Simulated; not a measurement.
# LuKS2, r2SCAN: a self-consistent calculation at fixed positions

Program: an electronic-structure code (development build), plane waves with its own PAW datasets. The cell is strained, with displaced atoms. It was generated, and needn't be a real material.

## Input

Lengths are in Å, energies in eV and positions fractional. Keys for the starting density, mixing and convergence are left out.

```yaml
crystal:
  lattice:
    - [3.861836, 0.097915, -0.058211]
    - [-1.846121, 3.397348, 0.013118]
    - [-2.010116, 1.065731, 7.456327]
  atoms:
    - { symbol: Lu, position: [0.497102, 0.534949, 0.497905] }
    - { symbol: K, position: [0.02142, 0.999447, 0.989095] }
    - { symbol: S, position: [0.225826, 0.715129, 0.71349] }
    - { symbol: S, position: [0.751242, 0.200453, 0.295013] }
kpoints:
  mp_grid: { grid: [5, 5, 3], shift: [0.0, 0.0, 0.5] }
magnetization:
  spin_polarized: false
scf:
  occupations: { method: fermi_dirac }
  lower_state_search: "off"
hamiltonian:
  pseudopotentials: { kind: paw }
  xc: r2scan
basis:
  ecutwfc: 500
```

## Result

- Free energy: -18106.1049 eV per cell, -4526.5262 eV per atom (its zero depends on the PAW datasets)
- Energy extrapolated to zero smearing: -18106.1049 eV per cell
- Valence electrons: 46
- k-points at the start of the run: 38
- Spin: not polarised

Electrons near each atom are the smooth valence density's integral over a sphere (radii in Å: Lu 1.40, K 1.40, S 1.32). The spheres may overlap, only waves up to 11 Å⁻¹ are summed, and the values aren't ionic charges.

| Atom | Electrons |
|---|---|
| Lu 1 | 22.82 |
| K 2 | 7.87 |
| S 3 | 5.44 |
| S 4 | 5.43 |

Long-wave Fourier components of the smooth valence density, as its integral over the cell times exp(-iG·r), in electrons:

| h k l | d, Å | Re | Im |
|---|---|---|---|
| 0 0 1 | 7.430 | -17.9 | 0.32 |
| 0 0 2 | 3.715 | 18.5 | 1.65 |
| 0 1 0 | 3.407 | -12.0 | 4.11 |
| 1 0 0 | 3.383 | -12.2 | -1.05 |
| 1 0 -1 | 3.314 | 17.2 | -1.65 |
| 0 1 1 | 3.282 | 17.1 | -4.78 |
| 1 -1 -1 | 3.271 | -11.4 | -5.27 |
| 1 -1 0 | 3.143 | 16.7 | 4.57 |
| 0 1 -1 | 2.940 | 26.2 | -2.77 |
| 1 0 1 | 2.888 | 26.4 | 0.42 |
| 1 -1 -2 | 2.863 | 25.5 | 1.54 |
| 1 0 -2 | 2.763 | -9.88 | -0.86 |
| 0 1 2 | 2.714 | -9.35 | 4.20 |
| 1 -1 1 | 2.624 | -9.41 | -4.62 |

This state isn't known to be the ground state.
